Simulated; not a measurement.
# Zr4B4Mg2, r2SCAN: a self-consistent calculation at fixed positions

Program: an electronic-structure code (development build), plane waves with its own PAW datasets. The cell is a known structure type with other elements put in, at an estimated volume. It was generated, and needn't be a real material.

## Input

Lengths are in Å, energies in eV and positions fractional. Keys for the starting density, mixing and convergence are left out.

```yaml
crystal:
  lattice:
    - [6.07998, 0.0, 0.0]
    - [0.0, 6.07998, 0.0]
    - [0.0, 0.0, 3.580967]
  atoms:
    - { symbol: Zr, position: [0.17829, 0.67829, 0.5] }
    - { symbol: Zr, position: [0.32171, 0.17829, 0.5] }
    - { symbol: Zr, position: [0.82171, 0.32171, 0.5] }
    - { symbol: Zr, position: [0.67829, 0.82171, 0.5] }
    - { symbol: B, position: [0.37965, 0.87966, 0.0] }
    - { symbol: B, position: [0.12034, 0.37965, 0.0] }
    - { symbol: B, position: [0.62035, 0.12034, 0.0] }
    - { symbol: B, position: [0.87966, 0.62035, 0.0] }
    - { symbol: Mg, position: [0.0, 0.0, 0.0] }
    - { symbol: Mg, position: [0.5, 0.5, 0.0] }
kpoints:
  mp_grid: { grid: [3, 3, 5], shift: [0.0, 0.0, 0.0] }
magnetization:
  spin_polarized: false
scf:
  occupations: { method: tetrahedron }
  lower_state_search: "off"
hamiltonian:
  pseudopotentials: { kind: paw }
  xc: r2scan
basis:
  ecutwfc: 500
```

## Result

- Free energy: -21263.0053 eV per cell, -2126.3005 eV per atom (its zero depends on the PAW datasets)
- Valence electrons: 80
- k-points at the start of the run: 9
- Spin: not polarised

Electrons near each atom are the smooth valence density's integral over a sphere (radii in Å: Zr 1.40, B 1.15, Mg 1.40). The spheres may overlap, only waves up to 11 Å⁻¹ are summed, and the values aren't ionic charges.

| Atom | Electrons |
|---|---|
| Zr 1 | 10.22 |
| Zr 2 | 10.22 |
| Zr 3 | 10.22 |
| Zr 4 | 10.22 |
| B 5 | 2.89 |
| B 6 | 2.89 |
| B 7 | 2.89 |
| B 8 | 2.89 |
| Mg 9 | 9.61 |
| Mg 10 | 9.61 |

Long-wave Fourier components of the smooth valence density, as its integral over the cell times exp(-iG·r), in electrons:

| h k l | d, Å | Re | Im |
|---|---|---|---|
| 1 1 0 | 4.299 | 5.76 | 0.00 |
| 1 -1 0 | 4.299 | 5.76 | 0.00 |
| 0 0 1 | 3.581 | -5.93 | 0.00 |
| 0 2 0 | 3.040 | -0.30 | 0.00 |
| 2 0 0 | 3.040 | -0.30 | 0.00 |
| 1 1 1 | 2.752 | 15.2 | 0.00 |
| 1 1 -1 | 2.752 | 15.2 | 0.00 |
| 1 -1 1 | 2.752 | 15.2 | 0.00 |
| 1 -1 -1 | 2.752 | 15.2 | 0.00 |
| 1 2 0 | 2.719 | -11.3 | 0.00 |
| 1 -2 0 | 2.719 | 11.3 | 0.00 |
| 2 1 0 | 2.719 | 11.3 | 0.00 |
| 2 -1 0 | 2.719 | -11.3 | 0.00 |
| 0 2 1 | 2.317 | 22.8 | 0.00 |

This state isn't known to be the ground state.
